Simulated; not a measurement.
# Cr2Mn2F10, r2SCAN: a self-consistent calculation at fixed positions

Program: an electronic-structure code (development build), plane waves with its own PAW datasets. The cell is strained, with displaced atoms. It was generated, and needn't be a real material.

## Input

Lengths are in Å, energies in eV and positions fractional. Keys for the starting density, mixing and convergence are left out.

```yaml
crystal:
  lattice:
    - [4.45395, 3.19582, -0.005071]
    - [4.379507, -3.091025, -0.099078]
    - [3.243246, -0.062038, -6.708768]
  atoms:
    - { symbol: Cr, position: [0.979325, 0.011865, 0.993855] }
    - { symbol: Cr, position: [0.996197, 0.001916, 0.509073] }
    - { symbol: Mn, position: [0.500219, 0.527319, 0.758958] }
    - { symbol: Mn, position: [0.518501, 0.520438, 0.227145] }
    - { symbol: F, position: [0.947151, 0.070744, 0.74371] }
    - { symbol: F, position: [0.07221, 0.916671, 0.248389] }
    - { symbol: F, position: [0.701222, 0.319602, 0.035048] }
    - { symbol: F, position: [0.692821, 0.257038, 0.466366] }
    - { symbol: F, position: [0.291934, 0.693136, 0.959883] }
    - { symbol: F, position: [0.331798, 0.712947, 0.556769] }
    - { symbol: F, position: [0.269619, 0.211661, 0.883062] }
    - { symbol: F, position: [0.797891, 0.718156, 0.622051] }
    - { symbol: F, position: [0.732479, 0.79806, 0.125444] }
    - { symbol: F, position: [0.21447, 0.27055, 0.377268] }
kpoints:
  mp_grid: { grid: [4, 4, 3], shift: [0.0, 0.0, 0.5] }
magnetization:
  spin_polarized: false
scf:
  occupations: { method: fermi_dirac }
  lower_state_search: "off"
hamiltonian:
  pseudopotentials: { kind: paw }
  xc: r2scan
total_charge: 1
basis:
  ecutwfc: 500
```

## Result

- Free energy: -22674.7497 eV per cell, -1619.6250 eV per atom (its zero depends on the PAW datasets)
- Energy extrapolated to zero smearing: -22674.3743 eV per cell
- Valence electrons: 127
- k-points at the start of the run: 26
- Spin: not polarised

Electrons near each atom are the smooth valence density's integral over a sphere (radii in Å: Cr 1.40, Mn 1.40, F 0.96). The spheres may overlap, only waves up to 11 Å⁻¹ are summed, and the values aren't ionic charges.

| Atom | Electrons |
|---|---|
| Cr 1 | 14.21 |
| Cr 2 | 14.15 |
| Mn 3 | 14.57 |
| Mn 4 | 14.09 |
| F 5 | 6.79 |
| F 6 | 6.71 |
| F 7 | 6.76 |
| F 8 | 6.73 |
| F 9 | 6.74 |
| F 10 | 6.74 |
| F 11 | 6.68 |
| F 12 | 6.71 |
| F 13 | 6.74 |
| F 14 | 6.68 |

Long-wave Fourier components of the smooth valence density, as its integral over the cell times exp(-iG·r), in electrons:

| h k l | d, Å | Re | Im |
|---|---|---|---|
| 0 0 1 | 6.668 | 2.73 | 2.12 |
| 1 0 0 | 5.003 | 2.51 | 2.61 |
| 0 1 0 | 4.838 | 4.05 | 2.97 |
| 0 1 1 | 4.621 | -2.95 | 0.28 |
| 1 0 1 | 4.615 | -1.75 | 1.21 |
| 1 1 1 | 4.358 | 4.30 | 2.24 |
| 1 1 0 | 3.952 | 55.1 | -3.92 |
| 1 0 -1 | 3.582 | -6.68 | -0.33 |
| 0 1 -1 | 3.458 | -0.48 | -0.08 |
| 1 1 2 | 3.405 | 5.60 | 1.59 |
| 0 0 2 | 3.334 | 7.43 | -3.87 |
| 0 1 2 | 3.229 | 47.7 | -4.06 |
| 1 0 2 | 3.179 | 44.1 | 3.02 |
| 1 -1 0 | 3.142 | 49.1 | 4.00 |

This state isn't known to be the ground state.
